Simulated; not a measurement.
# Tl2S4Cr2, r2SCAN: a self-consistent calculation at fixed positions

Program: an electronic-structure code (development build), plane waves with its own PAW datasets. The cell is strained, with displaced atoms. It was generated, and needn't be a real material. It carries a charge of -1 e.

## Input

Lengths are in Å, energies in eV and positions fractional. Keys for the starting density, mixing and convergence are left out.

```yaml
crystal:
  lattice:
    - [5.168664, 3.040982, 0.037577]
    - [-1.694464, 2.99175, -0.026477]
    - [-1.642534, 0.96409, 7.024814]
  atoms:
    - { symbol: Tl, position: [0.089356, 0.761025, 0.491731] }
    - { symbol: Tl, position: [0.574197, 0.253695, 0.498841] }
    - { symbol: S, position: [0.197404, 0.41022, 0.173174] }
    - { symbol: S, position: [0.693628, 0.925043, 0.16678] }
    - { symbol: Cr, position: [0.000439, 0.998882, 0.000838] }
    - { symbol: Cr, position: [0.503545, 0.47881, 0.007493] }
    - { symbol: S, position: [0.304345, 0.088632, 0.832311] }
    - { symbol: S, position: [0.800487, 0.591231, 0.830682] }
kpoints:
  mp_grid: { grid: [3, 5, 3], shift: [0.0, 0.5, 0.0] }
magnetization:
  spin_polarized: false
scf:
  occupations: { method: fermi_dirac }
  lower_state_search: "off"
hamiltonian:
  pseudopotentials: { kind: paw }
  xc: r2scan
total_charge: -1
basis:
  ecutwfc: 500
```

## Result

- Free energy: -33296.8839 eV per cell, -4162.1105 eV per atom (its zero depends on the PAW datasets)
- Energy extrapolated to zero smearing: -33296.6988 eV per cell
- Valence electrons: 79
- k-points at the start of the run: 23
- Spin: not polarised

Electrons near each atom are the smooth valence density's integral over a sphere (radii in Å: Tl 1.40, S 1.32, Cr 1.40). The spheres may overlap, only waves up to 11 Å⁻¹ are summed, and the values aren't ionic charges.

| Atom | Electrons |
|---|---|
| Tl 1 | 11.32 |
| Tl 2 | 11.32 |
| S 3 | 5.62 |
| S 4 | 5.65 |
| Cr 5 | 13.88 |
| Cr 6 | 13.98 |
| S 7 | 5.60 |
| S 8 | 5.60 |

Long-wave Fourier components of the smooth valence density, as the integral over the cell of the density times exp(-iG·r), in electrons:

| h k l | d, Å | Re | Im |
|---|---|---|---|
| 0 0 1 | 7.043 | 13.1 | -1.36 |
| 1 0 0 | 5.947 | -0.73 | -0.65 |
| 1 0 -1 | 4.861 | 0.71 | 1.05 |
| 1 0 1 | 4.282 | -0.05 | 1.19 |
| 0 0 2 | 3.522 | 29.5 | -0.07 |
| 0 1 0 | 3.352 | 0.61 | -1.50 |
| 0 1 1 | 3.328 | -0.07 | -0.99 |
| 1 0 -2 | 3.216 | -0.85 | -1.66 |
| 1 1 0 | 2.977 | 17.9 | 12.8 |
| 2 0 0 | 2.973 | 17.5 | -12.3 |
| 1 -1 -1 | 2.924 | 17.2 | 10.5 |
| 1 1 1 | 2.884 | 13.5 | -10.9 |
| 2 0 -1 | 2.874 | 13.5 | 11.5 |
| 1 0 2 | 2.873 | 0.11 | 1.05 |

This state isn't known to be the ground state. Spin polarisation was switched off, and a magnetic state may lie much lower.
